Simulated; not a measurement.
# Al2N2, r2SCAN: a self-consistent calculation at fixed positions

Program: an electronic-structure code (development build), plane waves with its own PAW datasets. The cell is a known structure type with other elements put in, at an estimated volume. It was generated, and needn't be a real material.

## Input

Lengths are in Å, energies in eV and positions fractional. Keys for the starting density, mixing and convergence are left out.

```yaml
crystal:
  lattice:
    - [2.604343, 0.0, 0.0]
    - [-1.302172, 2.255439, 0.0]
    - [-1.302172, 0.751813, 7.843656]
  atoms:
    - { symbol: Al, position: [0.37457, 0.62543, 0.12371] }
    - { symbol: Al, position: [0.62543, 0.37457, 0.87629] }
    - { symbol: "N", position: [0.8782, 0.1218, 0.6346] }
    - { symbol: "N", position: [0.1218, 0.8782, 0.3654] }
kpoints:
  mp_grid: { grid: [8, 8, 3], shift: [0.5, 0.5, 0.0] }
magnetization:
  spin_polarized: false
scf:
  occupations: { method: gaussian, width: 0.0167 }
  lower_state_search: "off"
hamiltonian:
  pseudopotentials: { kind: paw }
  xc: r2scan
basis:
  ecutwfc: 500
```

## Result

- Free energy: -1841.8137 eV per cell, -460.4534 eV per atom (its zero depends on the PAW datasets)
- Energy extrapolated to zero smearing: -1841.8136 eV per cell
- Valence electrons: 16
- k-points at the start of the run: 56
- Spin: not polarised

Electrons near each atom are the smooth valence density's integral over a sphere (radii in Å: Al 1.40, N 1.02). The spheres may overlap, only waves up to 11 Å⁻¹ are summed, and the values aren't ionic charges.

| Atom | Electrons |
|---|---|
| Al 1 | 2.67 |
| Al 2 | 2.67 |
| N 3 | 4.23 |
| N 4 | 4.23 |

Long-wave Fourier components of the smooth valence density, as its integral over the cell times exp(-iG·r), in electrons:

| h k l | d, Å | Re | Im |
|---|---|---|---|
| 0 0 1 | 7.844 | -2.90 | 0.00 |
| 0 0 2 | 3.922 | -0.69 | 0.00 |
| 0 0 3 | 2.615 | 4.45 | 0.00 |
| 1 0 0 | 2.245 | 3.41 | 0.00 |
| 1 -1 -1 | 2.245 | 3.42 | 0.00 |
| 0 1 0 | 2.245 | 3.41 | 0.00 |
| 1 0 -1 | 2.215 | 0.16 | 0.00 |
| 1 -1 0 | 2.215 | 0.16 | 0.00 |
| 0 1 1 | 2.215 | 0.16 | 0.00 |
| 1 0 1 | 2.106 | -3.93 | 0.00 |
| 1 -1 -2 | 2.106 | -3.95 | 0.00 |
| 0 1 -1 | 2.106 | -3.93 | 0.00 |
| 1 0 -2 | 2.034 | -3.34 | 0.00 |
| 1 -1 1 | 2.034 | -3.33 | 0.00 |

This state isn't known to be the ground state.
